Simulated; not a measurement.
# LiFeO2, a composed functional: a self-consistent calculation at fixed positions

Program: an electronic-structure code (development build), plane waves with its own PAW datasets. The cell is a known structure type with other elements put in, at an estimated volume. It was generated, and needn't be a real material.

## Input

Lengths are in Å, energies in eV and positions fractional. Keys for the starting density, mixing and convergence are left out.

```yaml
crystal:
  lattice:
    - [1.425224, 2.468559, 0.0]
    - [-1.425224, 2.468559, 0.0]
    - [0.0, -1.645706, 4.742853]
  atoms:
    - { symbol: Li, position: [0.0, 0.0, 0.0], spin: 0.0 }
    - { symbol: Fe, position: [0.5, 0.5, 0.5], spin: 4.0 }
    - { symbol: O, position: [0.2397, 0.2397, 0.7191], spin: 0.0 }
    - { symbol: O, position: [0.7603, 0.7603, 0.2809], spin: 0.0 }
kpoints:
  mp_grid: { grid: [7, 7, 4], shift: [0, 0, 0] }
magnetization:
  spin_polarized: true
scf:
  occupations: { method: gaussian, width: 0.0164 }
hamiltonian:
  pseudopotentials: { kind: paw }
  xc:
    exchange: pbe
    correlation: pbe
    exx: [{ coeff: 0.309, omega: 1.072 }, { coeff: 0.112 }]
basis:
  ecutwfc: 420
```

## Result

- Free energy: -5820.0983 eV per cell, -1455.0246 eV per atom (its zero depends on the PAW datasets)
- Energy extrapolated to zero smearing: -5820.0983 eV per cell
- Valence electrons: 31
- k-points at the start of the run: 60
- Spin: collinear
- Total spin moment of the cell: about 5.0 μB

Electrons near each atom are the smooth valence density's integral over a sphere (radii in Å: Li 1.40, Fe 1.40, O 0.95). The spheres may overlap, only waves up to 11 Å⁻¹ are summed, and the values aren't ionic charges. The spin moments are the program's own, from other spheres that don't overlap.

| Atom | Electrons | Spin moment, μB |
|---|---|---|
| Li 1 | 3.38 | 0.01 |
| Fe 2 | 16.50 | 3.96 |
| O 3 | 5.86 | 0.34 |
| O 4 | 5.86 | 0.34 |

Long-wave Fourier components of the smooth valence density, as its integral over the cell times exp(-iG·r), in electrons:

| h k l | d, Å | Re | Im |
|---|---|---|---|
| 0 0 1 | 4.743 | -13.2 | 0.00 |
| 0 1 0 | 2.432 | -7.62 | 0.00 |
| 1 0 0 | 2.432 | -7.62 | 0.00 |
| 1 1 -1 | 2.432 | -7.62 | 0.00 |
| 0 0 2 | 2.371 | 4.34 | 0.00 |
| 0 1 -1 | 2.332 | 3.80 | 0.00 |
| 1 0 -1 | 2.332 | 3.80 | 0.00 |
| 1 1 0 | 2.332 | 3.80 | 0.00 |
| 0 1 1 | 2.028 | 16.0 | 0.00 |
| 1 0 1 | 2.028 | 16.0 | 0.00 |
| 1 1 -2 | 2.028 | 16.0 | 0.00 |
| 0 1 -2 | 1.865 | -4.60 | 0.00 |
| 1 0 -2 | 1.865 | -4.60 | 0.00 |
| 1 1 1 | 1.865 | -4.60 | 0.00 |

This state isn't known to be the ground state.
